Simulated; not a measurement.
# F6CdSn, a composed functional: a self-consistent calculation at fixed positions

Program: an electronic-structure code (development build), plane waves with its own PAW datasets. The cell is strained, with displaced atoms. It was generated, and needn't be a real material.

## Input

Lengths are in Å, energies in eV and positions fractional. Keys for the starting density, mixing and convergence are left out.

```yaml
crystal:
  lattice:
    - [5.375719, 0.001207, -0.002595]
    - [-2.686814, 4.655904, 0.001396]
    - [-0.003027, -3.104232, 4.825065]
  atoms:
    - { symbol: F, position: [0.416654, 0.220049, 0.244387] }
    - { symbol: F, position: [0.016995, 0.453491, 0.251824] }
    - { symbol: F, position: [0.801136, 0.821492, 0.243347] }
    - { symbol: F, position: [0.584442, 0.773314, 0.751158] }
    - { symbol: F, position: [0.977092, 0.548142, 0.740677] }
    - { symbol: F, position: [0.169771, 0.181765, 0.762804] }
    - { symbol: Cd, position: [0.497631, 0.001893, 0.494112] }
    - { symbol: Sn, position: [0.021596, 0.00903, 0.999042] }
kpoints:
  mp_grid: { grid: [4, 5, 4], shift: [0.0, 0.5, 0.5] }
magnetization:
  spin_polarized: false
scf:
  occupations: { method: cold, width: 0.0642 }
  lower_state_search: "off"
hamiltonian:
  pseudopotentials: { kind: paw }
  xc: { exchange: r2scan, correlation: pbesol }
basis:
  ecutwfc: 500
```

## Result

- Free energy: -19194.6997 eV per cell, -2399.3375 eV per atom (its zero depends on the PAW datasets)
- Energy extrapolated to zero smearing: -19194.6997 eV per cell
- Valence electrons: 76
- k-points at the start of the run: 40
- Spin: not polarised

Electrons near each atom are the smooth valence density's integral over a sphere (radii in Å: F 0.96, Cd 1.40, Sn 1.40). The spheres may overlap, only waves up to 11 Å⁻¹ are summed, and the values aren't ionic charges.

| Atom | Electrons |
|---|---|
| F 1 | 6.74 |
| F 2 | 6.69 |
| F 3 | 6.70 |
| F 4 | 6.70 |
| F 5 | 6.71 |
| F 6 | 6.75 |
| Cd 7 | 18.22 |
| Sn 8 | 12.36 |

Long-wave Fourier components of the smooth valence density, as its integral over the cell times exp(-iG·r), in electrons:

| h k l | d, Å | Re | Im |
|---|---|---|---|
| 0 0 1 | 4.825 | -5.37 | -0.56 |
| 0 1 -1 | 4.433 | -0.37 | 0.01 |
| 1 -1 0 | 4.433 | -0.44 | -0.26 |
| 1 0 0 | 4.432 | 0.71 | -0.82 |
| 1 0 -1 | 3.918 | 20.9 | -2.96 |
| 0 1 0 | 3.916 | 20.3 | -0.61 |
| 1 -1 1 | 3.913 | 19.8 | 0.77 |
| 1 -1 -1 | 2.858 | 27.1 | -1.14 |
| 0 1 -2 | 2.857 | 23.5 | -2.33 |
| 1 0 1 | 2.856 | 23.3 | 0.27 |
| 1 1 -1 | 2.689 | 5.55 | -2.76 |
| 2 -1 0 | 2.688 | 6.61 | -0.45 |
| 1 -2 1 | 2.688 | 5.97 | -0.43 |
| 1 0 -2 | 2.460 | -11.0 | -0.96 |

This state isn't known to be the ground state.
